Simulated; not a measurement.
# Ba4Au4Sb4, PBE: a self-consistent calculation at fixed positions

Program: an electronic-structure code (development build), plane waves with its own PAW datasets. The cell is strained, with displaced atoms. It was generated, and needn't be a real material.

## Input

Lengths are in Å, energies in eV and positions fractional. Keys for the starting density, mixing and convergence are left out.

```yaml
crystal:
  lattice:
    - [7.409937, 4.094949, 0.008174]
    - [-2.391852, 3.959628, -0.025363]
    - [0.032884, -0.038447, 10.000376]
  atoms:
    - { symbol: Ba, position: [0.991553, 0.039644, 0.996973] }
    - { symbol: Ba, position: [0.524615, 0.487589, 0.0116] }
    - { symbol: Ba, position: [0.005726, 0.989157, 0.501169] }
    - { symbol: Ba, position: [0.516929, 0.508921, 0.50325] }
    - { symbol: Au, position: [0.178456, 0.541817, 0.272035] }
    - { symbol: Au, position: [0.671612, 0.005657, 0.259193] }
    - { symbol: Au, position: [0.341327, 0.983973, 0.73288] }
    - { symbol: Au, position: [0.843345, 0.47049, 0.755124] }
    - { symbol: Sb, position: [0.182855, 0.509425, 0.762104] }
    - { symbol: Sb, position: [0.669564, 0.955621, 0.753567] }
    - { symbol: Sb, position: [0.338882, 0.999737, 0.266348] }
    - { symbol: Sb, position: [0.842103, 0.508824, 0.270209] }
kpoints:
  mp_grid: { grid: [2, 4, 2], shift: [0.5, 0.5, 0.0] }
magnetization:
  spin_polarized: false
scf:
  occupations: { method: fermi_dirac }
  lower_state_search: "off"
hamiltonian:
  pseudopotentials: { kind: paw }
  xc: pbe
basis:
  ecutwfc: 420
```

## Result

- Free energy: -102343.8714 eV per cell, -8528.6559 eV per atom (its zero depends on the PAW datasets)
- Energy extrapolated to zero smearing: -102343.8438 eV per cell
- Valence electrons: 176
- k-points at the start of the run: 8
- Spin: not polarised

Electrons near each atom are the smooth valence density's integral over a sphere (radii in Å: Ba 1.40, Au 1.40, Sb 1.40). The spheres may overlap, only waves up to 11 Å⁻¹ are summed, and the values aren't ionic charges.

| Atom | Electrons |
|---|---|
| Ba 1 | 7.33 |
| Ba 2 | 7.32 |
| Ba 3 | 7.35 |
| Ba 4 | 7.35 |
| Au 5 | 17.92 |
| Au 6 | 17.88 |
| Au 7 | 17.90 |
| Au 8 | 17.86 |
| Sb 9 | 13.19 |
| Sb 10 | 13.19 |
| Sb 11 | 13.24 |
| Sb 12 | 13.19 |

Long-wave Fourier components of the smooth valence density, as the integral over the cell of the density times exp(-iG·r), in electrons:

| h k l | d, Å | Re | Im |
|---|---|---|---|
| 0 0 1 | 10.000 | -6.84 | 0.01 |
| 1 0 0 | 8.460 | -1.17 | 1.18 |
| 1 0 1 | 6.464 | 1.06 | 3.71 |
| 1 0 -1 | 6.454 | 0.70 | 3.03 |
| 0 0 2 | 5.000 | -84.6 | 10.7 |
| 0 1 0 | 4.622 | 0.11 | 5.56 |
| 1 0 2 | 4.307 | 0.85 | 6.91 |
| 1 0 -2 | 4.301 | 1.84 | -3.44 |
| 2 0 0 | 4.230 | -30.5 | 3.05 |
| 0 1 -1 | 4.213 | -2.80 | -2.67 |
| 0 1 1 | 4.179 | -0.01 | -3.64 |
| 1 -1 0 | 4.124 | -34.2 | 2.97 |
| 1 1 0 | 3.992 | -24.4 | -1.22 |
| 2 0 1 | 3.898 | -9.91 | -0.10 |

This state isn't known to be the ground state.
